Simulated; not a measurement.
# O6Li6Se, r2SCAN: a self-consistent calculation at fixed positions

Program: an electronic-structure code (development build), plane waves with its own PAW datasets. The cell is a known structure type with other elements put in, at an estimated volume. It was generated, and needn't be a real material.

## Input

Lengths are in Å, energies in eV and positions fractional. Keys for the starting density, mixing and convergence are left out.

```yaml
crystal:
  lattice:
    - [3.898219, 2.250639, 2.285281]
    - [-3.898219, 2.250639, 2.285281]
    - [0.0, -4.501279, 2.285281]
  atoms:
    - { symbol: O, position: [0.9366, 0.2212, 0.3198] }
    - { symbol: O, position: [0.3198, 0.9366, 0.2212] }
    - { symbol: O, position: [0.2212, 0.3198, 0.9366] }
    - { symbol: O, position: [0.0634, 0.7788, 0.6802] }
    - { symbol: O, position: [0.6802, 0.0634, 0.7788] }
    - { symbol: O, position: [0.7788, 0.6802, 0.0634] }
    - { symbol: Li, position: [0.5912, 0.2941, 0.0876] }
    - { symbol: Li, position: [0.0876, 0.5912, 0.2941] }
    - { symbol: Li, position: [0.2941, 0.0876, 0.5912] }
    - { symbol: Li, position: [0.4088, 0.7059, 0.9124] }
    - { symbol: Li, position: [0.9124, 0.4088, 0.7059] }
    - { symbol: Li, position: [0.7059, 0.9124, 0.4088] }
    - { symbol: Se, position: [0.0, 0.0, 0.0] }
kpoints:
  mp_grid: { grid: [4, 4, 4], shift: [0.5, 0.5, 0.5] }
magnetization:
  spin_polarized: false
scf:
  occupations: { method: fermi_dirac, width: 0.0282 }
  lower_state_search: "off"
hamiltonian:
  pseudopotentials: { kind: paw }
  xc: r2scan
basis:
  ecutwfc: 500
```

## Result

- Free energy: -10127.5381 eV per cell, -779.0414 eV per atom (its zero depends on the PAW datasets)
- Energy extrapolated to zero smearing: -10127.5381 eV per cell
- Valence electrons: 70
- k-points at the start of the run: 12
- Spin: not polarised

Electrons near each atom are the smooth valence density's integral over a sphere (radii in Å: O 0.95, Li 1.40, Se 1.40). The spheres may overlap, only waves up to 11 Å⁻¹ are summed, and the values aren't ionic charges.

| Atom | Electrons |
|---|---|
| O 1 | 5.74 |
| O 2 | 5.74 |
| O 3 | 5.74 |
| O 4 | 5.74 |
| O 5 | 5.74 |
| O 6 | 5.74 |
| Li 7 | 3.69 |
| Li 8 | 3.69 |
| Li 9 | 3.69 |
| Li 10 | 3.69 |
| Li 11 | 3.69 |
| Li 12 | 3.69 |
| Se 13 | 16.37 |

Long-wave Fourier components of the smooth valence density, as its integral over the cell times exp(-iG·r), in electrons:

| h k l | d, Å | Re | Im |
|---|---|---|---|
| 0 1 0 | 4.811 | 19.4 | 0.00 |
| 1 0 0 | 4.811 | 19.4 | 0.00 |
| 0 0 1 | 4.811 | 19.4 | 0.00 |
| 0 1 -1 | 3.898 | 6.05 | 0.00 |
| 1 0 -1 | 3.898 | 6.05 | 0.00 |
| 1 -1 0 | 3.898 | 6.05 | 0.00 |
| 0 1 1 | 3.057 | 4.61 | 0.00 |
| 1 0 1 | 3.057 | 4.61 | 0.00 |
| 1 1 0 | 3.057 | 4.61 | 0.00 |
| 1 1 -1 | 3.029 | 16.2 | 0.00 |
| 1 -1 1 | 3.029 | 16.2 | 0.00 |
| 1 -1 -1 | 3.029 | 16.2 | 0.00 |
| 0 2 0 | 2.405 | 2.33 | 0.00 |
| 2 0 0 | 2.405 | 2.33 | 0.00 |

This state isn't known to be the ground state.
